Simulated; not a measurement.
# Cs2Fe4S6, a composed functional: a self-consistent calculation at fixed positions

Program: an electronic-structure code (development build), plane waves with its own PAW datasets. The cell is a slab in vacuum. It was generated, and needn't be a real material.

## Input

Lengths are in Å, energies in eV and positions fractional. Keys for the starting density, mixing and convergence are left out.

```yaml
crystal:
  lattice:
    - [5.257604, 0.0, 0.0]
    - [-0.098442, -9.328096, 0.0]
    - [0.0, 0.0, 21.00363757]
  atoms:
    - { symbol: Cs, position: [0.807647, 0.717352, 0.5953082] }
    - { symbol: Cs, position: [0.255708, 0.728418, 0.40469181] }
    - { symbol: Fe, position: [0.996004, 0.105193, 0.49419188] }
    - { symbol: Fe, position: [0.520257, 0.405224, 0.49668737] }
    - { symbol: Fe, position: [0.007564, 0.393445, 0.50254031] }
    - { symbol: Fe, position: [0.52534, 0.110659, 0.49933598] }
    - { symbol: S, position: [0.712235, 0.245963, 0.56039671] }
    - { symbol: S, position: [0.257053, 0.250197, 0.44496027] }
    - { symbol: S, position: [0.765782, 0.99631, 0.43757986] }
    - { symbol: S, position: [0.252333, 0.499879, 0.55239112] }
    - { symbol: S, position: [0.251012, 0.992143, 0.55920312] }
    - { symbol: S, position: [0.777214, 0.549885, 0.43895645] }
kpoints:
  mp_grid: { grid: [4, 2, 1], shift: [0.5, 0.5, 0.0] }
magnetization:
  spin_polarized: false
scf:
  occupations: { method: cold, width: 0.2462 }
  lower_state_search: "off"
hamiltonian:
  pseudopotentials: { kind: paw }
  xc:
    exchange: { pbe: { weight: 1.0, kappa: 0.953, mu: 0.1997 } }
    correlation: pbe
efield:
  axis: 3
  dipole_correction: true
  amplitude: -0.101
basis:
  ecutwfc: 420
```

## Result

- Free energy: -34606.8517 eV per cell, -2883.9043 eV per atom (its zero depends on the PAW datasets)
- Energy extrapolated to zero smearing: -34606.8475 eV per cell
- Valence electrons: 118
- k-points at the start of the run: 4
- Spin: not polarised

Electrons near each atom are the smooth valence density's integral over a sphere (radii in Å: Cs 1.40, Fe 1.40, S 1.32). The spheres may overlap, only waves up to 11 Å⁻¹ are summed, and the values aren't ionic charges.

| Atom | Electrons |
|---|---|
| Cs 1 | 6.69 |
| Cs 2 | 6.70 |
| Fe 3 | 16.45 |
| Fe 4 | 16.31 |
| Fe 5 | 16.39 |
| Fe 6 | 16.53 |
| S 7 | 5.56 |
| S 8 | 5.58 |
| S 9 | 5.65 |
| S 10 | 5.84 |
| S 11 | 5.38 |
| S 12 | 5.34 |

Long-wave Fourier components of the smooth valence density, as its integral over the cell times exp(-iG·r), in electrons:

| h k l | d, Å | Re | Im |
|---|---|---|---|
| 0 0 1 | 21.004 | -111 | -0.94 |
| 0 0 2 | 10.502 | 93.0 | 1.73 |
| 0 1 0 | 9.328 | -3.07 | -31.2 |
| 0 1 1 | 8.525 | 3.12 | 32.5 |
| 0 1 -1 | 8.525 | 2.30 | 33.5 |
| 0 0 3 | 7.001 | -70.4 | -2.30 |
| 0 1 2 | 6.974 | -2.43 | -36.2 |
| 0 1 -2 | 6.974 | -1.24 | -38.1 |
| 0 1 3 | 5.599 | 1.31 | 39.6 |
| 0 1 -3 | 5.599 | 0.47 | 42.2 |
| 1 0 0 | 5.257 | 2.08 | 3.16 |
| 0 0 4 | 5.251 | 50.1 | 2.63 |
| 1 0 1 | 5.100 | -4.50 | -2.52 |
| 1 0 -1 | 5.100 | 1.08 | -3.56 |

This state isn't known to be the ground state.
